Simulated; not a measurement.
# CoN6C6H3, a composed functional: a self-consistent calculation at fixed positions

Program: an electronic-structure code (development build), plane waves with its own PAW datasets. The cell is strained, with displaced atoms. It was generated, and needn't be a real material.

## Input

Lengths are in Å, energies in eV and positions fractional. Keys for the starting density, mixing and convergence are left out.

```yaml
crystal:
  lattice:
    - [6.450897, -0.004431, 0.006109]
    - [-3.229286, 5.605228, -0.00654]
    - [0.005449, -0.003589, 5.793073]
  atoms:
    - { symbol: Co, position: [0.99458, 0.007778, 0.010964] }
    - { symbol: "N", position: [0.38787, 0.9996, 0.324004] }
    - { symbol: "N", position: [0.003724, 0.377732, 0.329866] }
    - { symbol: "N", position: [0.622001, 0.625838, 0.327794] }
    - { symbol: "N", position: [0.014862, 0.629837, 0.678289] }
    - { symbol: "N", position: [0.636358, 0.004901, 0.650987] }
    - { symbol: "N", position: [0.389337, 0.372688, 0.677043] }
    - { symbol: C, position: [0.2508, 0.994575, 0.187873] }
    - { symbol: C, position: [0.00289, 0.226386, 0.198034] }
    - { symbol: C, position: [0.746921, 0.731949, 0.204168] }
    - { symbol: C, position: [0.007108, 0.772807, 0.799608] }
    - { symbol: C, position: [0.765807, 0.014907, 0.804353] }
    - { symbol: C, position: [0.239369, 0.251247, 0.806641] }
    - { symbol: H, position: [0.505066, 0.00788, 0.498034] }
    - { symbol: H, position: [0.998996, 0.498873, 0.478907] }
    - { symbol: H, position: [0.527809, 0.521159, 0.511198] }
kpoints:
  mp_grid: { grid: [3, 3, 3], shift: [0.5, 0.5, 0.5] }
magnetization:
  spin_polarized: false
scf:
  occupations: { method: fermi_dirac }
  lower_state_search: "off"
hamiltonian:
  pseudopotentials: { kind: paw }
  xc: { exchange: slater, correlation: lda }
basis:
  ecutwfc: 420
```

## Result

- Free energy: -8802.5513 eV per cell, -550.1595 eV per atom (its zero depends on the PAW datasets)
- Energy extrapolated to zero smearing: -8802.5513 eV per cell
- Valence electrons: 74
- k-points at the start of the run: 14
- Spin: not polarised

Electrons near each atom are the smooth valence density's integral over a sphere (radii in Å: Co 1.39, N 1.02, C 1.06, H 0.66). The spheres may overlap, only waves up to 11 Å⁻¹ are summed, and the values aren't ionic charges.

| Atom | Electrons |
|---|---|
| Co 1 | 18.02 |
| N 2 | 5.35 |
| N 3 | 5.25 |
| N 4 | 5.71 |
| N 5 | 5.28 |
| N 6 | 5.30 |
| N 7 | 5.34 |
| C 8 | 4.47 |
| C 9 | 4.42 |
| C 10 | 5.04 |
| C 11 | 4.47 |
| C 12 | 4.41 |
| C 13 | 4.52 |
| H 14 | 0.76 |
| H 15 | 0.72 |
| H 16 | 0.69 |

Long-wave Fourier components of the smooth valence density, as the integral over the cell of the density times exp(-iG·r), in electrons:

| h k l | d, Å | Re | Im |
|---|---|---|---|
| 0 0 1 | 5.793 | 6.87 | -1.30 |
| 0 1 0 | 5.603 | 18.2 | -0.89 |
| 1 -1 0 | 5.594 | 17.9 | 1.40 |
| 1 0 0 | 5.587 | 17.7 | 0.67 |
| 0 1 -1 | 4.030 | 17.5 | 0.02 |
| 1 -1 1 | 4.029 | 19.0 | -0.20 |
| 0 1 1 | 4.025 | 18.4 | -1.89 |
| 1 0 1 | 4.024 | 19.1 | -0.65 |
| 1 0 -1 | 4.020 | 18.2 | -0.46 |
| 1 -1 -1 | 4.020 | 18.3 | 1.15 |
| 1 -2 0 | 3.234 | -2.87 | 2.24 |
| 1 1 0 | 3.231 | -0.39 | 0.00 |
| 2 -1 0 | 3.225 | -1.87 | 2.88 |
| 0 0 2 | 2.897 | -6.91 | -1.75 |

This state isn't known to be the ground state. Spin polarisation was switched off, and a magnetic state may lie much lower.
